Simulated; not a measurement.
# CdBN2, a composed functional: a self-consistent calculation at fixed positions

Program: an electronic-structure code (development build), plane waves with its own PAW datasets. The cell is a known structure type with other elements put in, at an estimated volume. It was generated, and needn't be a real material.

## Input

Lengths are in Å, energies in eV and positions fractional. Keys for the starting density, mixing and convergence are left out.

```yaml
crystal:
  lattice:
    - [3.526379, 0.0, 0.0]
    - [-1.763189, 3.053938, 0.0]
    - [0.0, -2.035956, 4.844497]
  atoms:
    - { symbol: Cd, position: [0.0, 0.0, 0.0] }
    - { symbol: B, position: [0.5, 0.0, 0.5] }
    - { symbol: "N", position: [0.4175, 0.835, 0.2525] }
    - { symbol: "N", position: [0.5825, 0.165, 0.7475] }
kpoints:
  mp_grid: { grid: [6, 6, 4], shift: [0.0, 0.0, 0.5] }
magnetization:
  spin_polarized: false
scf:
  occupations: { method: fermi_dirac, width: 0.0217 }
  lower_state_search: "off"
hamiltonian:
  pseudopotentials: { kind: paw }
  xc: { exchange: r2scan, correlation: pbe }
basis:
  ecutwfc: 500
```

## Result

- Free energy: -9192.5836 eV per cell, -2298.1459 eV per atom (its zero depends on the PAW datasets)
- Energy extrapolated to zero smearing: -9192.5817 eV per cell
- Valence electrons: 33
- k-points at the start of the run: 42
- Spin: not polarised

Electrons near each atom are the smooth valence density's integral over a sphere (radii in Å: Cd 1.40, B 1.15, N 1.02). The spheres may overlap, only waves up to 11 Å⁻¹ are summed, and the values aren't ionic charges.

| Atom | Electrons |
|---|---|
| Cd 1 | 18.62 |
| B 2 | 5.46 |
| N 3 | 5.23 |
| N 4 | 5.23 |

Long-wave Fourier components of the smooth valence density, as its integral over the cell times exp(-iG·r), in electrons:

| h k l | d, Å | Re | Im |
|---|---|---|---|
| 0 0 1 | 4.845 | 14.6 | 0.00 |
| 0 1 -1 | 2.989 | 6.03 | 0.00 |
| 1 0 0 | 2.989 | 6.04 | 0.00 |
| 1 -1 0 | 2.989 | 6.04 | 0.00 |
| 1 0 -1 | 2.815 | 17.4 | 0.00 |
| 1 -1 1 | 2.815 | 17.4 | 0.00 |
| 0 1 0 | 2.815 | 17.4 | 0.00 |
| 0 0 2 | 2.422 | 6.69 | 0.00 |
| 0 1 -2 | 2.338 | 9.31 | 0.00 |
| 1 0 1 | 2.338 | 9.32 | 0.00 |
| 1 -1 -1 | 2.338 | 9.32 | 0.00 |
| 1 -1 2 | 2.106 | 13.2 | 0.00 |
| 0 1 1 | 2.106 | 13.2 | 0.00 |
| 1 0 -2 | 2.106 | 13.2 | 0.00 |

This state isn't known to be the ground state.
